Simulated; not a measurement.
# Ir2Mo6, a composed functional: a self-consistent calculation at fixed positions

Program: an electronic-structure code (development build), plane waves with its own PAW datasets. The cell is a known structure type with other elements put in, then strained and with its atoms displaced. It was generated, and needn't be a real material.

## Input

Lengths are in Å, energies in eV and positions fractional. Keys for the starting density, mixing and convergence are left out.

```yaml
crystal:
  lattice:
    - [4.825205, 0.015611, 0.009626]
    - [0.015611, 4.958986, -0.014454]
    - [0.009626, -0.014454, 4.856197]
  atoms:
    - { symbol: Ir, position: [0.99603, 0.99472, 0.030978] }
    - { symbol: Ir, position: [0.472219, 0.495459, 0.482958] }
    - { symbol: Mo, position: [0.239978, 0.956405, 0.51216] }
    - { symbol: Mo, position: [0.500063, 0.75507, 0.983952] }
    - { symbol: Mo, position: [0.74553, 0.030081, 0.493291] }
    - { symbol: Mo, position: [0.519832, 0.23629, 0.008354] }
    - { symbol: Mo, position: [0.999428, 0.487702, 0.747936] }
    - { symbol: Mo, position: [0.975514, 0.463592, 0.239335] }
kpoints:
  mp_grid: { grid: [4, 4, 4], shift: [0.0, 0.0, 0.5] }
magnetization:
  spin_polarized: false
scf:
  occupations: { method: fermi_dirac }
  lower_state_search: "off"
hamiltonian:
  pseudopotentials: { kind: paw }
  xc: { exchange: b88, correlation: pbe }
basis:
  ecutwfc: 420
```

## Result

- Free energy: -53777.2736 eV per cell, -6722.1592 eV per atom (its zero depends on the PAW datasets)
- Energy extrapolated to zero smearing: -53777.1346 eV per cell
- Valence electrons: 118
- k-points at the start of the run: 32
- Spin: not polarised

Electrons near each atom are the smooth valence density's integral over a sphere (radii in Å: Ir 1.40, Mo 1.40). The spheres may overlap, only waves up to 11 Å⁻¹ are summed, and the values aren't ionic charges.

| Atom | Electrons |
|---|---|
| Ir 1 | 16.47 |
| Ir 2 | 16.40 |
| Mo 3 | 13.13 |
| Mo 4 | 13.06 |
| Mo 5 | 13.18 |
| Mo 6 | 13.15 |
| Mo 7 | 13.09 |
| Mo 8 | 13.22 |

Long-wave Fourier components of the smooth valence density, as its integral over the cell times exp(-iG·r), in electrons:

| h k l | d, Å | Re | Im |
|---|---|---|---|
| 0 1 0 | 4.959 | 1.01 | -2.37 |
| 0 0 1 | 4.856 | 0.39 | -3.18 |
| 1 0 0 | 4.825 | 0.55 | 1.09 |
| 0 1 -1 | 3.480 | 8.58 | 0.76 |
| 1 1 0 | 3.469 | 9.68 | -0.72 |
| 0 1 1 | 3.459 | 2.74 | -1.11 |
| 1 -1 0 | 3.447 | -1.18 | 3.06 |
| 1 0 1 | 3.430 | 6.89 | 2.13 |
| 1 0 -1 | 3.416 | 2.37 | 4.59 |
| 1 1 -1 | 2.825 | -3.99 | 1.40 |
| 1 1 1 | 2.821 | -3.74 | -5.04 |
| 1 -1 1 | 2.820 | 0.77 | -4.10 |
| 1 -1 -1 | 2.802 | 0.99 | 1.51 |
| 0 2 0 | 2.479 | 26.4 | 4.94 |

This state isn't known to be the ground state.
